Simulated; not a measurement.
# Au10Ca2, a composed functional: a self-consistent calculation at fixed positions

Program: an electronic-structure code (development build), plane waves with its own PAW datasets. The cell is strained, with displaced atoms. It was generated, and needn't be a real material.

## Input

Lengths are in Å, energies in eV and positions fractional. Keys for the starting density, mixing and convergence are left out.

```yaml
crystal:
  lattice:
    - [-3.709016, -0.000479, 3.940558]
    - [3.738473, -0.043828, 3.970015]
    - [-0.043348, 8.128801, -0.044307]
  atoms:
    - { symbol: Au, position: [0.996079, 0.487759, 0.241633] }
    - { symbol: Au, position: [0.474695, 0.002845, 0.744961] }
    - { symbol: Ca, position: [0.989931, 0.006129, 0.000556] }
    - { symbol: Ca, position: [0.509618, 0.492802, 0.507849] }
    - { symbol: Au, position: [0.003759, 0.252226, 0.63174] }
    - { symbol: Au, position: [0.503802, 0.742146, 0.120899] }
    - { symbol: Au, position: [0.247796, 0.508081, 0.878332] }
    - { symbol: Au, position: [0.754064, 0.00318, 0.365162] }
    - { symbol: Au, position: [0.245166, 0.988621, 0.383796] }
    - { symbol: Au, position: [0.75528, 0.500521, 0.890081] }
    - { symbol: Au, position: [0.995371, 0.730137, 0.625447] }
    - { symbol: Au, position: [0.502448, 0.251672, 0.128666] }
kpoints:
  mp_grid: { grid: [4, 4, 3], shift: [0.0, 0.5, 0.5] }
magnetization:
  spin_polarized: false
scf:
  occupations: { method: fermi_dirac }
  lower_state_search: "off"
hamiltonian:
  pseudopotentials: { kind: paw }
  xc: { exchange: { rpbe: 0.11, rpw86: 0.89 }, correlation: pbe }
basis:
  ecutwfc: 420
```

## Result

- Free energy: -135890.5658 eV per cell, -11324.2138 eV per atom (its zero depends on the PAW datasets)
- Energy extrapolated to zero smearing: -135890.4891 eV per cell
- Valence electrons: 210
- k-points at the start of the run: 24
- Spin: not polarised

Electrons near each atom are the smooth valence density's integral over a sphere (radii in Å: Au 1.40, Ca 1.40). The spheres may overlap, only waves up to 11 Å⁻¹ are summed, and the values aren't ionic charges.

| Atom | Electrons |
|---|---|
| Au 1 | 17.69 |
| Au 2 | 17.69 |
| Ca 3 | 8.43 |
| Ca 4 | 8.41 |
| Au 5 | 17.93 |
| Au 6 | 17.95 |
| Au 7 | 17.94 |
| Au 8 | 17.91 |
| Au 9 | 17.89 |
| Au 10 | 17.97 |
| Au 11 | 17.91 |
| Au 12 | 17.92 |

Long-wave Fourier components of the smooth valence density, as its integral over the cell times exp(-iG·r), in electrons:

| h k l | d, Å | Re | Im |
|---|---|---|---|
| 0 0 1 | 8.128 | 2.49 | -0.52 |
| 0 1 0 | 5.443 | -3.17 | -0.64 |
| 1 0 0 | 5.402 | 1.87 | -0.46 |
| 0 1 -1 | 4.556 | -28.8 | 12.7 |
| 1 0 1 | 4.500 | -21.3 | 15.0 |
| 1 0 -1 | 4.498 | -31.7 | -10.1 |
| 0 1 1 | 4.490 | -30.6 | -12.3 |
| 0 0 2 | 4.064 | -13.1 | -3.56 |
| 1 1 0 | 3.955 | -14.6 | -3.48 |
| 1 -1 0 | 3.724 | -16.4 | -1.71 |
| 1 1 -1 | 3.572 | -1.30 | 3.22 |
| 1 1 1 | 3.541 | 2.42 | -3.36 |
| 1 -1 1 | 3.400 | 3.12 | 1.09 |
| 1 -1 -1 | 3.371 | -1.88 | 3.99 |

This state isn't known to be the ground state.
